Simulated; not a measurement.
# Cu4Sb4S8, PBE: a self-consistent calculation at fixed positions

Program: an electronic-structure code (development build), plane waves with its own PAW datasets. The cell is strained, with displaced atoms. It was generated, and needn't be a real material.

## Input

Lengths are in Å, energies in eV and positions fractional. Keys for the starting density, mixing and convergence are left out.

```yaml
crystal:
  lattice:
    - [6.30793, -0.009205, -0.191672]
    - [-0.005809, 4.068838, 0.002007]
    - [-0.461943, 0.007664, 14.316123]
  atoms:
    - { symbol: Cu, position: [0.691961, 0.793476, 0.180338] }
    - { symbol: Cu, position: [0.723548, 0.254219, 0.697959] }
    - { symbol: Cu, position: [0.187695, 0.731663, 0.3371] }
    - { symbol: Cu, position: [0.241142, 0.22181, 0.827442] }
    - { symbol: Sb, position: [0.208886, 0.306488, 0.070639] }
    - { symbol: Sb, position: [0.323339, 0.698953, 0.609644] }
    - { symbol: Sb, position: [0.69354, 0.31834, 0.446818] }
    - { symbol: Sb, position: [0.785864, 0.738754, 0.950374] }
    - { symbol: S, position: [0.68059, 0.244947, 0.110498] }
    - { symbol: S, position: [0.880879, 0.739096, 0.588034] }
    - { symbol: S, position: [0.165342, 0.25112, 0.409471] }
    - { symbol: S, position: [0.384666, 0.71108, 0.903165] }
    - { symbol: S, position: [0.138711, 0.759289, 0.150032] }
    - { symbol: S, position: [0.412078, 0.280158, 0.673296] }
    - { symbol: S, position: [0.610722, 0.791623, 0.311079] }
    - { symbol: S, position: [0.860044, 0.25743, 0.820668] }
kpoints:
  mp_grid: { grid: [3, 5, 2], shift: [0.5, 0.0, 0.5] }
magnetization:
  spin_polarized: false
scf:
  occupations: { method: cold, width: 0.0155 }
  lower_state_search: "off"
hamiltonian:
  pseudopotentials: { kind: paw }
  xc: pbe
basis:
  ecutwfc: 420
```

## Result

- Free energy: -59651.7564 eV per cell, -3728.2348 eV per atom (its zero depends on the PAW datasets)
- Energy extrapolated to zero smearing: -59651.7564 eV per cell
- Valence electrons: 184
- k-points at the start of the run: 15
- Spin: not polarised

Electrons near each atom are the smooth valence density's integral over a sphere (radii in Å: Cu 1.40, Sb 1.40, S 1.32). The spheres may overlap, only waves up to 11 Å⁻¹ are summed, and the values aren't ionic charges.

| Atom | Electrons |
|---|---|
| Cu 1 | 19.05 |
| Cu 2 | 19.27 |
| Cu 3 | 18.37 |
| Cu 4 | 18.35 |
| Sb 5 | 13.06 |
| Sb 6 | 13.40 |
| Sb 7 | 12.71 |
| Sb 8 | 12.79 |
| S 9 | 5.35 |
| S 10 | 5.11 |
| S 11 | 5.22 |
| S 12 | 5.25 |
| S 13 | 5.46 |
| S 14 | 6.14 |
| S 15 | 5.46 |
| S 16 | 5.65 |

Long-wave Fourier components of the smooth valence density, as the integral over the cell of the density times exp(-iG·r), in electrons:

| h k l | d, Å | Re | Im |
|---|---|---|---|
| 0 0 1 | 14.296 | 3.35 | 3.83 |
| 0 0 2 | 7.148 | -16.3 | -2.86 |
| 1 0 0 | 6.298 | -6.83 | 1.48 |
| 1 0 -1 | 5.902 | 4.45 | 5.49 |
| 1 0 1 | 5.635 | 7.46 | -3.86 |
| 1 0 -2 | 4.880 | -15.5 | -13.2 |
| 0 0 3 | 4.765 | 4.39 | -10.3 |
| 1 0 2 | 4.585 | 26.0 | 12.1 |
| 0 1 0 | 4.069 | -8.26 | 0.42 |
| 1 0 -3 | 3.920 | 3.18 | -2.52 |
| 0 1 1 | 3.914 | 50.8 | -2.81 |
| 0 1 -1 | 3.913 | -37.7 | 1.50 |
| 1 0 3 | 3.691 | 1.32 | -11.8 |
| 0 0 4 | 3.574 | -33.4 | 7.84 |

This state isn't known to be the ground state.
